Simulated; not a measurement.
# Ti3Fe3Au5Cd5, PBE: a self-consistent calculation at fixed positions

Program: an electronic-structure code (development build), plane waves with its own PAW datasets. The cell is a stack of two films. It was generated, and needn't be a real material.

## Input

Lengths are in Å, energies in eV and positions fractional. Keys for the starting density, mixing and convergence are left out.

```yaml
crystal:
  lattice:
    - [3.164252, 0.049058, 0.024216]
    - [0.049058, 3.074074, 0.011374]
    - [0.206339, 0.096915, 26.485544]
  atoms:
    - { symbol: Ti, position: [0.419531, 0.681326, 0.024057] }
    - { symbol: Ti, position: [0.421076, 0.631358, 0.12547] }
    - { symbol: Ti, position: [0.378117, 0.661056, 0.219137] }
    - { symbol: Fe, position: [0.961578, 0.189342, 0.073113] }
    - { symbol: Fe, position: [0.965802, 0.196606, 0.169045] }
    - { symbol: Fe, position: [0.961945, 0.119053, 0.271401] }
    - { symbol: Au, position: [0.576195, 0.829355, 0.336214] }
    - { symbol: Au, position: [0.564711, 0.768125, 0.472529] }
    - { symbol: Au, position: [0.614666, 0.83549, 0.611953] }
    - { symbol: Au, position: [0.545463, 0.827451, 0.746935] }
    - { symbol: Au, position: [0.549156, 0.820086, 0.883022] }
    - { symbol: Cd, position: [0.05924, 0.316476, 0.400573] }
    - { symbol: Cd, position: [0.062725, 0.278583, 0.541913] }
    - { symbol: Cd, position: [0.064838, 0.300845, 0.675197] }
    - { symbol: Cd, position: [0.051824, 0.304895, 0.819004] }
    - { symbol: Cd, position: [0.024985, 0.320624, 0.957158] }
kpoints:
  mp_grid: { grid: [6, 6, 1], shift: [0.5, 0.5, 0.0] }
magnetization:
  spin_polarized: false
scf:
  occupations: { method: fermi_dirac }
  lower_state_search: "off"
hamiltonian:
  pseudopotentials: { kind: paw }
  xc: pbe
basis:
  ecutwfc: 420
```

## Result

- Free energy: -127959.0016 eV per cell, -7997.4376 eV per atom (its zero depends on the PAW datasets)
- Energy extrapolated to zero smearing: -127958.8348 eV per cell
- Valence electrons: 279
- k-points at the start of the run: 18
- Spin: not polarised

Electrons near each atom are the smooth valence density's integral over a sphere (radii in Å: Ti 1.40, Fe 1.40, Au 1.40, Cd 1.40). The spheres may overlap, only waves up to 11 Å⁻¹ are summed, and the values aren't ionic charges.

| Atom | Electrons |
|---|---|
| Ti 1 | 11.17 |
| Ti 2 | 11.48 |
| Ti 3 | 11.31 |
| Fe 4 | 16.04 |
| Fe 5 | 16.27 |
| Fe 6 | 15.92 |
| Au 7 | 18.03 |
| Au 8 | 17.87 |
| Au 9 | 17.97 |
| Au 10 | 17.85 |
| Au 11 | 17.90 |
| Cd 12 | 18.89 |
| Cd 13 | 18.86 |
| Cd 14 | 18.92 |
| Cd 15 | 18.89 |
| Cd 16 | 18.98 |

Long-wave Fourier components of the smooth valence density, as its integral over the cell times exp(-iG·r), in electrons:

| h k l | d, Å | Re | Im |
|---|---|---|---|
| 0 0 1 | 26.483 | -3.53 | 0.24 |
| 0 0 2 | 13.241 | -2.80 | -1.29 |
| 0 0 3 | 8.828 | -2.65 | -0.60 |
| 0 0 4 | 6.621 | -9.80 | -0.62 |
| 0 0 5 | 5.296 | -0.57 | 0.37 |
| 0 0 6 | 4.414 | 5.06 | -0.75 |
| 0 0 7 | 3.783 | -3.18 | 7.39 |
| 0 0 8 | 3.310 | -5.36 | -2.59 |
| 1 0 0 | 3.163 | 26.5 | -1.35 |
| 1 0 1 | 3.146 | 7.71 | -14.2 |
| 1 0 -1 | 3.135 | 7.08 | -0.25 |
| 1 0 2 | 3.087 | -0.07 | -10.6 |
| 0 1 0 | 3.073 | 5.66 | -21.2 |
| 1 0 -2 | 3.066 | 6.09 | 5.27 |

This state isn't known to be the ground state.
